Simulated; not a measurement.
# AgO2In, PBE: a self-consistent calculation at fixed positions

Program: an electronic-structure code (development build), plane waves with its own PAW datasets. The cell matches entry 1509397 of the Crystallography Open Database, at 1.039 times its volume per atom.

## Input

Lengths are in Å, energies in eV and positions fractional. Keys for the starting density, mixing and convergence are left out.

```yaml
crystal:
  lattice:
    - [1.659492, 2.874322, 0.0]
    - [-1.659492, 2.874322, 0.0]
    - [0.0, -1.916215, 6.373637]
  atoms:
    - { symbol: Ag, position: [0.0, 0.0, 0.0] }
    - { symbol: O, position: [0.11, 0.11, 0.33] }
    - { symbol: O, position: [0.89, 0.89, 0.67] }
    - { symbol: In, position: [0.5, 0.5, 0.5] }
kpoints:
  mp_grid: { grid: [6, 6, 3], shift: [0.0, 0.0, 0.0] }
magnetization:
  spin_polarized: false
scf:
  occupations: { method: fermi_dirac }
  lower_state_search: "off"
hamiltonian:
  pseudopotentials: { kind: paw }
  xc: pbe
basis:
  ecutwfc: 420
```

## Result

- Free energy: -14322.4628 eV per cell, -3580.6157 eV per atom (its zero depends on the PAW datasets)
- Energy extrapolated to zero smearing: -14322.4596 eV per cell
- Valence electrons: 44
- k-points at the start of the run: 34
- Spin: not polarised

Electrons near each atom are the smooth valence density's integral over a sphere (radii in Å: Ag 1.40, O 0.95, In 1.40). The spheres may overlap, only waves up to 11 Å⁻¹ are summed, and the values aren't ionic charges.

| Atom | Electrons |
|---|---|
| Ag 1 | 18.04 |
| O 2 | 5.66 |
| O 3 | 5.66 |
| In 4 | 11.59 |

Long-wave Fourier components of the smooth valence density, as its integral over the cell times exp(-iG·r), in electrons:

| h k l | d, Å | Re | Im |
|---|---|---|---|
| 0 0 1 | 6.374 | 0.53 | 0.00 |
| 0 0 2 | 3.187 | 16.1 | 0.00 |
| 0 1 0 | 2.842 | 11.6 | 0.00 |
| 1 0 0 | 2.842 | 11.6 | 0.00 |
| 1 1 -1 | 2.842 | 11.6 | 0.00 |
| 0 1 -1 | 2.753 | 20.3 | 0.00 |
| 1 0 -1 | 2.753 | 20.3 | 0.00 |
| 1 1 0 | 2.753 | 20.3 | 0.00 |
| 1 1 -2 | 2.463 | 9.81 | 0.00 |
| 0 1 1 | 2.463 | 9.81 | 0.00 |
| 1 0 1 | 2.463 | 9.81 | 0.00 |
| 0 1 -2 | 2.298 | -2.63 | 0.00 |
| 1 0 -2 | 2.298 | -2.63 | 0.00 |
| 1 1 1 | 2.298 | -2.63 | 0.00 |

This state isn't known to be the ground state.
